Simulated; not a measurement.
# Au2Ca2SbAs, a composed functional: a self-consistent calculation at fixed positions

Program: an electronic-structure code (development build), plane waves with its own PAW datasets. The cell is a crystal's, with a point defect. It was generated, and needn't be a real material.

## Input

Lengths are in Å, energies in eV and positions fractional. Keys for the starting density, mixing and convergence are left out.

```yaml
crystal:
  lattice:
    - [2.279435, 3.995092, 0.006579]
    - [-2.318224, 4.017488, 0.025756]
    - [-0.032429, 0.031569, 7.857667]
  atoms:
    - { symbol: Au, position: [0.364452, 0.361071, 0.273122] }
    - { symbol: Au, position: [0.684356, 0.643241, 0.754864] }
    - { symbol: Ca, position: [0.01389, 0.012749, 0.984696] }
    - { symbol: Ca, position: [0.99189, 0.996379, 0.477969] }
    - { symbol: Sb, position: [0.30916, 0.339028, 0.752947] }
    - { symbol: As, position: [0.654596, 0.677411, 0.24664] }
kpoints:
  mp_grid: { grid: [5, 5, 3], shift: [0.0, 0.5, 0.5] }
magnetization:
  spin_polarized: false
scf:
  occupations: { method: fermi_dirac }
  lower_state_search: "off"
hamiltonian:
  pseudopotentials: { kind: paw }
  xc: { exchange: r2scan, correlation: pbe }
basis:
  ecutwfc: 500
```

## Result

- Free energy: -41334.5148 eV per cell, -6889.0858 eV per atom (its zero depends on the PAW datasets)
- Energy extrapolated to zero smearing: -41334.5132 eV per cell
- Valence electrons: 88
- k-points at the start of the run: 38
- Spin: not polarised

Electrons near each atom are the smooth valence density's integral over a sphere (radii in Å: Au 1.40, Ca 1.40, Sb 1.40, As 1.40). The spheres may overlap, only waves up to 11 Å⁻¹ are summed, and the values aren't ionic charges.

| Atom | Electrons |
|---|---|
| Au 1 | 17.91 |
| Au 2 | 18.02 |
| Ca 3 | 8.36 |
| Ca 4 | 8.36 |
| Sb 5 | 13.35 |
| As 6 | 14.14 |

Long-wave Fourier components of the smooth valence density, as its integral over the cell times exp(-iG·r), in electrons:

| h k l | d, Å | Re | Im |
|---|---|---|---|
| 0 0 1 | 7.857 | -1.42 | -0.54 |
| 1 1 0 | 4.006 | -7.84 | -0.69 |
| 0 1 0 | 4.004 | -15.6 | 1.24 |
| 1 0 0 | 3.971 | -12.3 | 1.72 |
| 0 0 2 | 3.929 | -37.0 | 8.05 |
| 0 1 1 | 3.584 | -1.11 | 0.69 |
| 1 1 1 | 3.580 | 7.07 | -8.98 |
| 1 1 -1 | 3.558 | -7.41 | 1.18 |
| 0 1 -1 | 3.552 | 2.68 | 1.73 |
| 1 0 -1 | 3.549 | 4.33 | -4.76 |
| 1 0 1 | 3.540 | -2.50 | 6.71 |
| 0 1 2 | 2.820 | 35.2 | -2.30 |
| 1 1 2 | 2.816 | 23.5 | 2.08 |
| 1 0 -2 | 2.797 | 27.5 | -2.68 |

This state isn't known to be the ground state.
